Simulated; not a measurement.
# Ho2NbFeO5, PBE: a self-consistent calculation at fixed positions

Program: an electronic-structure code (development build), plane waves with its own PAW datasets. The cell is a known structure type with other elements put in, then strained and with its atoms displaced. It was generated, and needn't be a real material.

## Input

Lengths are in Å, energies in eV and positions fractional. Keys for the starting density, mixing and convergence are left out.

```yaml
crystal:
  lattice:
    - [-0.00175, 5.456976, 0.005919]
    - [3.559179, -0.001146, 0.012091]
    - [1.760565, 2.722095, -5.333039]
  atoms:
    - { symbol: Ho, position: [0.20032, 0.720811, 0.613049] }
    - { symbol: Ho, position: [0.78876, 0.333692, 0.390646] }
    - { symbol: Nb, position: [0.498767, 0.475105, 0.016718] }
    - { symbol: Fe, position: [0.993708, 0.007309, 0.988977] }
    - { symbol: O, position: [0.386565, 0.15786, 0.714267] }
    - { symbol: O, position: [0.891298, 0.140573, 0.707493] }
    - { symbol: O, position: [0.622818, 0.829101, 0.309075] }
    - { symbol: O, position: [0.097756, 0.842371, 0.276696] }
    - { symbol: O, position: [0.990162, 0.471081, 0.009278] }
kpoints:
  mp_grid: { grid: [4, 5, 4], shift: [0.0, 0.5, 0.0] }
magnetization:
  spin_polarized: false
scf:
  occupations: { method: fermi_dirac }
  lower_state_search: "off"
hamiltonian:
  pseudopotentials: { kind: paw }
  xc: pbe
basis:
  ecutwfc: 420
```

## Result

- Free energy: -34506.1074 eV per cell, -3834.0119 eV per atom (its zero depends on the PAW datasets)
- Energy extrapolated to zero smearing: -34505.4905 eV per cell
- Valence electrons: 101
- k-points at the start of the run: 42
- Spin: not polarised

Electrons near each atom are the smooth valence density's integral over a sphere (radii in Å: Ho 1.40, Nb 1.40, Fe 1.40, O 0.95). The spheres may overlap, only waves up to 11 Å⁻¹ are summed, and the values aren't ionic charges.

| Atom | Electrons |
|---|---|
| Ho 1 | 19.46 |
| Ho 2 | 19.69 |
| Nb 3 | 10.85 |
| Fe 4 | 17.35 |
| O 5 | 5.70 |
| O 6 | 5.68 |
| O 7 | 5.76 |
| O 8 | 5.65 |
| O 9 | 5.97 |

Long-wave Fourier components of the smooth valence density, as its integral over the cell times exp(-iG·r), in electrons:

| h k l | d, Å | Re | Im |
|---|---|---|---|
| 0 0 1 | 5.342 | -3.25 | 0.02 |
| 1 0 0 | 4.864 | 19.6 | 1.66 |
| 1 0 1 | 4.856 | 24.6 | 1.14 |
| 0 1 0 | 3.384 | 0.49 | -0.37 |
| 0 1 1 | 3.370 | 2.80 | 1.59 |
| 1 0 -1 | 2.985 | -13.4 | -1.83 |
| 1 -1 0 | 2.982 | -11.3 | -5.16 |
| 1 1 1 | 2.980 | -12.5 | 4.38 |
| 1 0 2 | 2.979 | -17.4 | 1.94 |
| 2 0 1 | 2.728 | 29.6 | 2.85 |
| 0 0 2 | 2.671 | 10.4 | -0.05 |
| 1 1 0 | 2.610 | 31.7 | -2.20 |
| 1 -1 1 | 2.609 | 28.2 | 3.00 |
| 1 -1 -1 | 2.599 | 31.3 | 3.87 |

This state isn't known to be the ground state.
